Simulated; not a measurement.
# Ni2Cl4, PBE +U: a self-consistent calculation at fixed positions

Program: an electronic-structure code (development build), plane waves with its own PAW datasets. The cell is a known structure type with other elements put in, at an estimated volume. It was generated, and needn't be a real material.

## Input

Lengths are in Å, energies in eV and positions fractional. Keys for the starting density, mixing and convergence are left out.

```yaml
crystal:
  lattice:
    - [5.60985288, 0.0, 0.0]
    - [0.0, 5.60985288, 0.0]
    - [0.0, 0.0, 3.6876462]
  atoms:
    - { symbol: Ni, position: [0.0, 0.0, 0.0], spin: 2.0 }
    - { symbol: Ni, position: [0.5, 0.5, 0.5], spin: -2.0 }
    - { symbol: Cl, position: [0.304, 0.304, 0.0] }
    - { symbol: Cl, position: [0.696, 0.696, 0.0] }
    - { symbol: Cl, position: [0.804, 0.196, 0.5] }
    - { symbol: Cl, position: [0.196, 0.804, 0.5] }
kpoints:
  mp_grid: { grid: [3, 3, 5], shift: [0.0, 0.0, 0.0] }
magnetization:
  spin_polarized: true
scf:
  occupations: { method: fermi_dirac, width: 0.0865 }
hamiltonian:
  pseudopotentials: { kind: paw }
  xc: pbe
  hubbard:
    projectors: all-electron-ortho-atomic
    sites: [{ species: Ni, l: d, u_eff: 3.6 }]
basis:
  ecutwfc: 420
```

## Result

- Free energy: -15999.1940 eV per cell, -2666.5323 eV per atom (its zero depends on the PAW datasets)
- Energy extrapolated to zero smearing: -15999.1940 eV per cell
- Valence electrons: 64
- k-points at the start of the run: 12
- Spin: collinear
- Total spin moment of the cell: about 0.0 μB

Electrons near each atom are the smooth valence density's integral over a sphere (radii in Å: Ni 1.38, Cl 1.28). The spheres may overlap, only waves up to 11 Å⁻¹ are summed, and the values aren't ionic charges. The spin moments are the program's own, from other spheres that don't overlap.

| Atom | Electrons | Spin moment, μB |
|---|---|---|
| Ni 1 | 17.24 | 1.57 |
| Ni 2 | 17.24 | -1.58 |
| Cl 3 | 6.27 | -0.04 |
| Cl 4 | 6.27 | -0.04 |
| Cl 5 | 6.27 | 0.04 |
| Cl 6 | 6.27 | 0.04 |

Long-wave Fourier components of the smooth valence density, as its integral over the cell times exp(-iG·r), in electrons:

| h k l | d, Å | Re | Im |
|---|---|---|---|
| 1 1 0 | 3.967 | 31.8 | 0.00 |
| 1 -1 0 | 3.967 | 31.8 | 0.00 |
| 0 1 1 | 3.082 | 22.3 | 0.00 |
| 0 1 -1 | 3.082 | 22.3 | 0.00 |
| 1 0 1 | 3.082 | 22.3 | 0.00 |
| 1 0 -1 | 3.082 | 22.3 | 0.00 |
| 0 2 0 | 2.805 | 16.3 | 0.00 |
| 2 0 0 | 2.805 | 16.3 | 0.00 |
| 1 1 1 | 2.701 | -10.6 | 0.00 |
| 1 1 -1 | 2.701 | -10.6 | 0.00 |
| 1 -1 1 | 2.701 | 10.6 | 0.00 |
| 1 -1 -1 | 2.701 | 10.6 | 0.00 |
| 1 2 0 | 2.509 | 6.15 | 0.00 |
| 1 -2 0 | 2.509 | -6.15 | 0.00 |

This state isn't known to be the ground state.
